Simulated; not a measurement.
# O4AuRb2Na4, PBE: a self-consistent calculation at fixed positions

Program: an electronic-structure code (development build), plane waves with its own PAW datasets. The cell is a crystal's, with a point defect. It was generated, and needn't be a real material.

## Input

Lengths are in Å, energies in eV and positions fractional. Keys for the starting density, mixing and convergence are left out.

```yaml
crystal:
  lattice:
    - [9.908784, -0.05091, 0.072844]
    - [-0.028668, 5.432671, -0.062839]
    - [0.029984, -0.045934, 4.070769]
  atoms:
    - { symbol: O, position: [0.665599, 0.293849, 0.508251] }
    - { symbol: O, position: [0.369212, 0.713349, 0.516798] }
    - { symbol: O, position: [0.130482, 0.192252, 0.022736] }
    - { symbol: O, position: [0.855931, 0.783104, 0.017857] }
    - { symbol: Au, position: [0.507639, 0.475604, 0.52907] }
    - { symbol: Rb, position: [0.489348, 0.000906, 0.966357] }
    - { symbol: Rb, position: [0.999729, 0.48295, 0.447545] }
    - { symbol: Na, position: [0.724353, 0.451134, 0.994469] }
    - { symbol: Na, position: [0.285067, 0.596618, 0.971897] }
    - { symbol: Na, position: [0.23243, 0.035555, 0.477392] }
    - { symbol: Na, position: [0.771347, 0.871047, 0.523714] }
kpoints:
  mp_grid: { grid: [2, 4, 5], shift: [0.5, 0.0, 0.5] }
magnetization:
  spin_polarized: false
scf:
  occupations: { method: fermi_dirac }
  lower_state_search: "off"
hamiltonian:
  pseudopotentials: { kind: paw }
  xc: pbe
total_charge: -2
basis:
  ecutwfc: 420
```

## Result

- Free energy: -27886.7907 eV per cell, -2535.1628 eV per atom (its zero depends on the PAW datasets)
- Energy extrapolated to zero smearing: -27886.7523 eV per cell
- Valence electrons: 99
- k-points at the start of the run: 20
- Spin: not polarised

Electrons near each atom are the smooth valence density's integral over a sphere (radii in Å: O 0.95, Au 1.40, Rb 1.40, Na 1.40). The spheres may overlap, only waves up to 11 Å⁻¹ are summed, and the values aren't ionic charges.

| Atom | Electrons |
|---|---|
| O 1 | 5.74 |
| O 2 | 5.75 |
| O 3 | 5.50 |
| O 4 | 5.56 |
| Au 5 | 18.54 |
| Rb 6 | 7.59 |
| Rb 7 | 7.55 |
| Na 8 | 8.60 |
| Na 9 | 8.51 |
| Na 10 | 8.46 |
| Na 11 | 8.48 |

Long-wave Fourier components of the smooth valence density, as its integral over the cell times exp(-iG·r), in electrons:

| h k l | d, Å | Re | Im |
|---|---|---|---|
| 1 0 0 | 9.908 | -18.4 | 1.52 |
| 0 1 0 | 5.431 | -16.4 | 3.18 |
| 2 0 0 | 4.954 | -5.85 | 1.18 |
| 1 -1 0 | 4.783 | 11.0 | -5.95 |
| 1 1 0 | 4.742 | 10.2 | -4.80 |
| 0 0 1 | 4.070 | -13.5 | 3.05 |
| 1 0 1 | 3.784 | 10.7 | -8.14 |
| 1 0 -1 | 3.745 | 12.7 | 5.86 |
| 2 -1 0 | 3.679 | 10.6 | 7.24 |
| 2 1 0 | 3.642 | -36.1 | -5.93 |
| 3 0 0 | 3.303 | -9.53 | -3.62 |
| 0 1 -1 | 3.293 | 4.47 | 2.75 |
| 0 1 1 | 3.222 | 0.67 | -0.94 |
| 2 0 1 | 3.167 | -11.3 | 1.82 |

This state isn't known to be the ground state.
